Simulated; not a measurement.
# LaCo2B2, a composed functional: a self-consistent calculation at fixed positions

Program: an electronic-structure code (development build), plane waves with its own PAW datasets. The cell is strained, with displaced atoms. It was generated, and needn't be a real material.

## Input

Lengths are in Å, energies in eV and positions fractional. Keys for the starting density, mixing and convergence are left out.

```yaml
crystal:
  lattice:
    - [-0.049197, 3.655041, 0.006216]
    - [3.621176, -0.049197, -0.054169]
    - [1.862506, 1.794142, -5.108044]
  atoms:
    - { symbol: La, position: [0.985995, 0.990703, 0.010148] }
    - { symbol: Co, position: [0.752816, 0.259848, 0.487657] }
    - { symbol: Co, position: [0.22903, 0.776602, 0.486138] }
    - { symbol: B, position: [0.389129, 0.407817, 0.222824] }
    - { symbol: B, position: [0.628129, 0.662559, 0.722083] }
kpoints:
  mp_grid: { grid: [3, 3, 2], shift: [0, 0, 0] }
magnetization:
  spin_polarized: false
scf:
  occupations: { method: fermi_dirac, width: 0.0193 }
hamiltonian:
  pseudopotentials: { kind: paw }
  xc: { exchange: pbe, correlation: pbe, exx: { coeff: 0.37 } }
basis:
  ecutwfc: 420
```

## Result

The hybrid ran on the mesh above. Its free energy and density were then corrected to a 5×5×4 mesh, by adding the change that a PBE run showed between the two meshes.

- Free energy: -16812.3386 eV per cell, -3362.4677 eV per atom (its zero depends on the PAW datasets)
- Valence electrons: 51
- k-points at the start of the run: 10
- Spin: not polarised

Electrons near each atom are the smooth valence density's integral over a sphere (radii in Å: La 1.40, Co 1.39, B 1.15). The spheres may overlap, only waves up to 11 Å⁻¹ are summed, and the values aren't ionic charges.

| Atom | Electrons |
|---|---|
| La 1 | 8.30 |
| Co 2 | 17.05 |
| Co 3 | 17.03 |
| B 4 | 2.64 |
| B 5 | 2.62 |

Long-wave Fourier components of the smooth valence density, as its integral over the cell times exp(-iG·r), in electrons:

| h k l | d, Å | Re | Im |
|---|---|---|---|
| 0 0 1 | 5.082 | -23.0 | -3.01 |
| 0 1 1 | 3.442 | 1.30 | 0.17 |
| 1 0 0 | 3.442 | 4.55 | 0.68 |
| 1 0 1 | 3.436 | 0.58 | -0.43 |
| 0 1 0 | 3.377 | 4.07 | 0.62 |
| 1 -1 0 | 2.607 | -17.8 | -3.53 |
| 0 0 2 | 2.541 | 23.5 | 2.69 |
| 1 1 1 | 2.537 | -18.2 | -0.55 |
| 0 1 2 | 2.511 | 5.01 | 0.05 |
| 1 0 -1 | 2.488 | 2.26 | 0.12 |
| 1 0 2 | 2.481 | 5.78 | 0.73 |
| 0 1 -1 | 2.437 | 2.37 | 0.04 |
| 1 -1 -1 | 2.342 | 23.8 | 2.13 |
| 1 -1 1 | 2.297 | 22.7 | 5.26 |

This state isn't known to be the ground state.
